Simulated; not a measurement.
# SnCoS4Cu2, a composed functional: a self-consistent calculation at fixed positions

Program: an electronic-structure code (development build), plane waves with its own PAW datasets. The cell is strained, with displaced atoms. It was generated, and needn't be a real material.

## Input

Lengths are in Å, energies in eV and positions fractional. Keys for the starting density, mixing and convergence are left out.

```yaml
crystal:
  lattice:
    - [-0.010381, 5.406048, 0.013039]
    - [5.563067, -0.010381, 0.078007]
    - [2.698351, 2.684798, -5.376186]
  atoms:
    - { symbol: Sn, position: [0.489033, 0.511106, 0.018128] }
    - { symbol: Co, position: [0.975918, 0.037999, 0.980809] }
    - { symbol: S, position: [0.322548, 0.345848, 0.794164] }
    - { symbol: S, position: [0.595627, 0.082108, 0.323721] }
    - { symbol: S, position: [0.880452, 0.860476, 0.767843] }
    - { symbol: S, position: [0.072996, 0.611519, 0.284181] }
    - { symbol: Cu, position: [0.792842, 0.268469, 0.480397] }
    - { symbol: Cu, position: [0.246285, 0.72579, 0.514921] }
kpoints:
  mp_grid: { grid: [4, 4, 4], shift: [0.0, 0.0, 0.5] }
magnetization:
  spin_polarized: false
scf:
  occupations: { method: fermi_dirac }
  lower_state_search: "off"
hamiltonian:
  pseudopotentials: { kind: paw }
  xc: { exchange: r2scan, correlation: pbe }
basis:
  ecutwfc: 500
```

## Result

- Free energy: -28055.2103 eV per cell, -3506.9013 eV per atom (its zero depends on the PAW datasets)
- Energy extrapolated to zero smearing: -28055.0857 eV per cell
- Valence electrons: 93
- k-points at the start of the run: 32
- Spin: not polarised

Electrons near each atom are the smooth valence density's integral over a sphere (radii in Å: Sn 1.40, Co 1.39, S 1.32, Cu 1.40). The spheres may overlap, only waves up to 11 Å⁻¹ are summed, and the values aren't ionic charges.

| Atom | Electrons |
|---|---|
| Sn 1 | 12.23 |
| Co 2 | 16.64 |
| S 3 | 5.53 |
| S 4 | 5.39 |
| S 5 | 5.51 |
| S 6 | 5.61 |
| Cu 7 | 18.84 |
| Cu 8 | 18.64 |

Long-wave Fourier components of the smooth valence density, as its integral over the cell times exp(-iG·r), in electrons:

| h k l | d, Å | Re | Im |
|---|---|---|---|
| 0 0 1 | 5.420 | -9.23 | 0.40 |
| 0 1 0 | 5.006 | -0.12 | -2.46 |
| 0 1 1 | 4.892 | 4.58 | 0.24 |
| 1 0 0 | 4.847 | 10.4 | 0.45 |
| 1 0 1 | 4.828 | 4.03 | 3.88 |
| 1 -1 0 | 3.884 | -9.19 | 10.6 |
| 1 1 1 | 3.869 | -7.92 | 2.22 |
| 1 1 0 | 3.184 | 45.8 | 6.52 |
| 1 -1 1 | 3.182 | 51.7 | 13.8 |
| 1 -1 -1 | 3.133 | 52.9 | -9.65 |
| 1 1 2 | 3.115 | 48.2 | -13.0 |
| 0 1 -1 | 3.070 | 9.43 | -5.13 |
| 1 0 -1 | 3.011 | -2.94 | -1.33 |
| 1 0 2 | 2.997 | 0.03 | 5.76 |

This state isn't known to be the ground state.
